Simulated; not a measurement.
# O3Be2K2, a composed functional: a self-consistent calculation at fixed positions

Program: an electronic-structure code (development build), plane waves with its own PAW datasets. The cell is a known structure type with other elements put in, then strained and with its atoms displaced. It was generated, and needn't be a real material.

## Input

Lengths are in Å, energies in eV and positions fractional. Keys for the starting density, mixing and convergence are left out.

```yaml
crystal:
  lattice:
    - [2.822546, 1.604419, 4.358646]
    - [-2.730018, 1.590905, 4.305414]
    - [0.03456, -3.203828, 4.335115]
  atoms:
    - { symbol: O, position: [0.001911, 0.992547, 0.49494] }
    - { symbol: O, position: [0.517293, 0.007686, 0.981128] }
    - { symbol: O, position: [0.963313, 0.515278, 0.030729] }
    - { symbol: Be, position: [0.229609, 0.243693, 0.225817] }
    - { symbol: Be, position: [0.740667, 0.694827, 0.77759] }
    - { symbol: K, position: [0.007408, 0.023908, 0.004094] }
    - { symbol: K, position: [0.541725, 0.497046, 0.473587] }
kpoints:
  mp_grid: { grid: [4, 4, 4], shift: [0.0, 0.5, 0.0] }
magnetization:
  spin_polarized: false
scf:
  occupations: { method: fermi_dirac }
  lower_state_search: "off"
hamiltonian:
  pseudopotentials: { kind: paw }
  xc: { exchange: r2scan, correlation: pbe }
basis:
  ecutwfc: 500
```

## Result

- Free energy: -4975.1802 eV per cell, -710.7400 eV per atom (its zero depends on the PAW datasets)
- Energy extrapolated to zero smearing: -4975.1142 eV per cell
- Valence electrons: 40
- k-points at the start of the run: 32
- Spin: not polarised

Electrons near each atom are the smooth valence density's integral over a sphere (radii in Å: O 0.95, Be 1.31, K 1.40). The spheres may overlap, only waves up to 11 Å⁻¹ are summed, and the values aren't ionic charges.

| Atom | Electrons |
|---|---|
| O 1 | 5.54 |
| O 2 | 5.56 |
| O 3 | 5.63 |
| Be 4 | 1.96 |
| Be 5 | 1.47 |
| K 6 | 7.94 |
| K 7 | 7.94 |

Long-wave Fourier components of the smooth valence density, as its integral over the cell times exp(-iG·r), in electrons:

| h k l | d, Å | Re | Im |
|---|---|---|---|
| 1 0 0 | 4.540 | 5.82 | 3.20 |
| 0 0 1 | 4.506 | 5.90 | -1.84 |
| 0 1 0 | 4.474 | 5.29 | -0.65 |
| 1 1 1 | 4.332 | -16.9 | -0.77 |
| 1 0 1 | 3.892 | 5.83 | -1.14 |
| 1 1 0 | 3.859 | 5.65 | -2.83 |
| 0 1 1 | 3.840 | 5.80 | 1.17 |
| 1 0 -1 | 2.779 | 4.90 | 0.97 |
| 1 -1 0 | 2.776 | 5.55 | -2.25 |
| 0 1 -1 | 2.767 | 5.36 | -2.34 |
| 2 1 1 | 2.714 | 5.06 | -4.02 |
| 1 1 2 | 2.693 | 5.38 | 0.59 |
| 1 2 1 | 2.669 | 5.06 | -2.34 |
| 1 -1 1 | 2.366 | -10.8 | 0.12 |

This state isn't known to be the ground state.
